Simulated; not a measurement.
# Li4In4S7, r2SCAN: a self-consistent calculation at fixed positions

Program: an electronic-structure code (development build), plane waves with its own PAW datasets. The cell is a crystal's, with a point defect. It was generated, and needn't be a real material.

## Input

Lengths are in Å, energies in eV and positions fractional. Keys for the starting density, mixing and convergence are left out.

```yaml
crystal:
  lattice:
    - [6.271896, -0.193916, -0.061605]
    - [-0.206286, 6.890474, 0.046273]
    - [-0.076602, 0.054087, 8.039186]
  atoms:
    - { symbol: Li, position: [0.612285, 0.104046, 0.38833] }
    - { symbol: Li, position: [0.562047, 0.594235, 0.115685] }
    - { symbol: Li, position: [0.096171, 0.887763, 0.602381] }
    - { symbol: Li, position: [0.059296, 0.407272, 0.900013] }
    - { symbol: In, position: [0.042108, 0.387702, 0.317412] }
    - { symbol: In, position: [0.104785, 0.959584, 0.110603] }
    - { symbol: In, position: [0.553372, 0.582151, 0.653794] }
    - { symbol: In, position: [0.564117, 0.086207, 0.88171] }
    - { symbol: S, position: [0.192434, 0.618734, 0.121677] }
    - { symbol: S, position: [0.197655, 0.094766, 0.353846] }
    - { symbol: S, position: [0.691917, 0.915286, 0.645032] }
    - { symbol: S, position: [0.689375, 0.4253, 0.375158] }
    - { symbol: S, position: [0.657408, 0.920143, 0.130783] }
    - { symbol: S, position: [0.229216, 0.546871, 0.61512] }
    - { symbol: S, position: [0.191143, 0.085747, 0.850744] }
kpoints:
  mp_grid: { grid: [3, 3, 3], shift: [0.5, 0.0, 0.0] }
magnetization:
  spin_polarized: false
scf:
  occupations: { method: fermi_dirac, width: 0.0582 }
  lower_state_search: "off"
hamiltonian:
  pseudopotentials: { kind: paw }
  xc: r2scan
basis:
  ecutwfc: 500
```

## Result

- Free energy: -29619.9830 eV per cell, -1974.6655 eV per atom (its zero depends on the PAW datasets)
- Energy extrapolated to zero smearing: -29619.9829 eV per cell
- Valence electrons: 106
- k-points at the start of the run: 14
- Spin: not polarised

Electrons near each atom are the smooth valence density's integral over a sphere (radii in Å: Li 1.40, In 1.40, S 1.32). The spheres may overlap, only waves up to 11 Å⁻¹ are summed, and the values aren't ionic charges.

| Atom | Electrons |
|---|---|
| Li 1 | 2.90 |
| Li 2 | 2.82 |
| Li 3 | 2.65 |
| Li 4 | 2.61 |
| In 5 | 11.66 |
| In 6 | 11.69 |
| In 7 | 11.78 |
| In 8 | 11.60 |
| S 9 | 5.47 |
| S 10 | 5.57 |
| S 11 | 5.43 |
| S 12 | 5.45 |
| S 13 | 5.39 |
| S 14 | 5.64 |
| S 15 | 5.52 |

Long-wave Fourier components of the smooth valence density, as its integral over the cell times exp(-iG·r), in electrons:

| h k l | d, Å | Re | Im |
|---|---|---|---|
| 0 0 1 | 8.038 | 2.39 | -4.43 |
| 0 1 0 | 6.880 | 6.22 | -2.38 |
| 1 0 0 | 6.263 | -1.79 | -6.83 |
| 0 1 1 | 5.260 | 15.3 | 2.73 |
| 0 1 -1 | 5.195 | 26.7 | -1.28 |
| 1 0 -1 | 4.986 | 8.53 | 16.9 |
| 1 0 1 | 4.896 | -4.67 | -27.4 |
| 1 -1 0 | 4.778 | 0.78 | 5.97 |
| 1 1 0 | 4.498 | -1.64 | -5.40 |
| 1 -1 -1 | 4.149 | -3.73 | -10.4 |
| 1 -1 1 | 4.066 | -7.04 | -1.44 |
| 0 0 2 | 4.019 | -8.08 | -5.58 |
| 1 1 -1 | 3.934 | 5.82 | 5.21 |
| 1 1 1 | 3.916 | -8.60 | 7.04 |

This state isn't known to be the ground state.
